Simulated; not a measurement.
# C4B4Dy2, PBE: a self-consistent calculation at fixed positions

Program: an electronic-structure code (development build), plane waves with its own PAW datasets. The cell is strained, with displaced atoms. It was generated, and needn't be a real material.

## Input

Lengths are in Å, energies in eV and positions fractional. Keys for the starting density, mixing and convergence are left out.

```yaml
crystal:
  lattice:
    - [5.397149, -0.107016, -0.075101]
    - [-0.107016, 5.415991, -0.076929]
    - [-0.049796, -0.051008, 3.550779]
  atoms:
    - { symbol: C, position: [0.148993, 0.678167, 0.479092] }
    - { symbol: C, position: [0.354819, 0.152799, 0.497258] }
    - { symbol: C, position: [0.83357, 0.333175, 0.515409] }
    - { symbol: C, position: [0.654814, 0.828764, 0.484949] }
    - { symbol: B, position: [0.364131, 0.860807, 0.480579] }
    - { symbol: B, position: [0.125011, 0.361828, 0.493638] }
    - { symbol: B, position: [0.610177, 0.131861, 0.508716] }
    - { symbol: B, position: [0.863694, 0.644392, 0.531226] }
    - { symbol: Dy, position: [0.98435, 0.014969, 0.98878] }
    - { symbol: Dy, position: [0.48509, 0.46825, 0.999262] }
kpoints:
  mp_grid: { grid: [4, 4, 5], shift: [0.0, 0.0, 0.0] }
magnetization:
  spin_polarized: false
scf:
  occupations: { method: fermi_dirac }
  lower_state_search: "off"
hamiltonian:
  pseudopotentials: { kind: paw }
  xc: pbe
basis:
  ecutwfc: 420
```

## Result

- Free energy: -22834.0108 eV per cell, -2283.4011 eV per atom (its zero depends on the PAW datasets)
- Energy extrapolated to zero smearing: -22833.2986 eV per cell
- Valence electrons: 68
- k-points at the start of the run: 42
- Spin: not polarised

Electrons near each atom are the smooth valence density's integral over a sphere (radii in Å: C 1.06, B 1.15, Dy 1.40). The spheres may overlap, only waves up to 11 Å⁻¹ are summed, and the values aren't ionic charges.

| Atom | Electrons |
|---|---|
| C 1 | 4.26 |
| C 2 | 4.43 |
| C 3 | 4.20 |
| C 4 | 4.24 |
| B 5 | 3.90 |
| B 6 | 3.44 |
| B 7 | 4.08 |
| B 8 | 3.70 |
| Dy 9 | 18.02 |
| Dy 10 | 18.03 |

Long-wave Fourier components of the smooth valence density, as its integral over the cell times exp(-iG·r), in electrons:

| h k l | d, Å | Re | Im |
|---|---|---|---|
| 0 1 0 | 5.411 | 0.77 | -4.51 |
| 1 0 0 | 5.392 | -0.43 | 0.26 |
| 1 -1 0 | 3.899 | 22.5 | 0.34 |
| 1 1 0 | 3.745 | 22.1 | 4.17 |
| 0 0 1 | 3.549 | 10.3 | 0.81 |
| 0 1 -1 | 3.008 | -0.96 | -4.54 |
| 1 0 -1 | 3.004 | 1.15 | -1.18 |
| 0 1 1 | 2.928 | 0.42 | -3.37 |
| 1 0 1 | 2.926 | -0.43 | 1.01 |
| 0 2 0 | 2.705 | 17.0 | 2.29 |
| 2 0 0 | 2.696 | 19.7 | 4.34 |
| 1 1 -1 | 2.629 | 26.4 | 2.55 |
| 1 -1 1 | 2.625 | 27.2 | 2.56 |
| 1 -1 -1 | 2.624 | 26.8 | 0.73 |

This state isn't known to be the ground state.
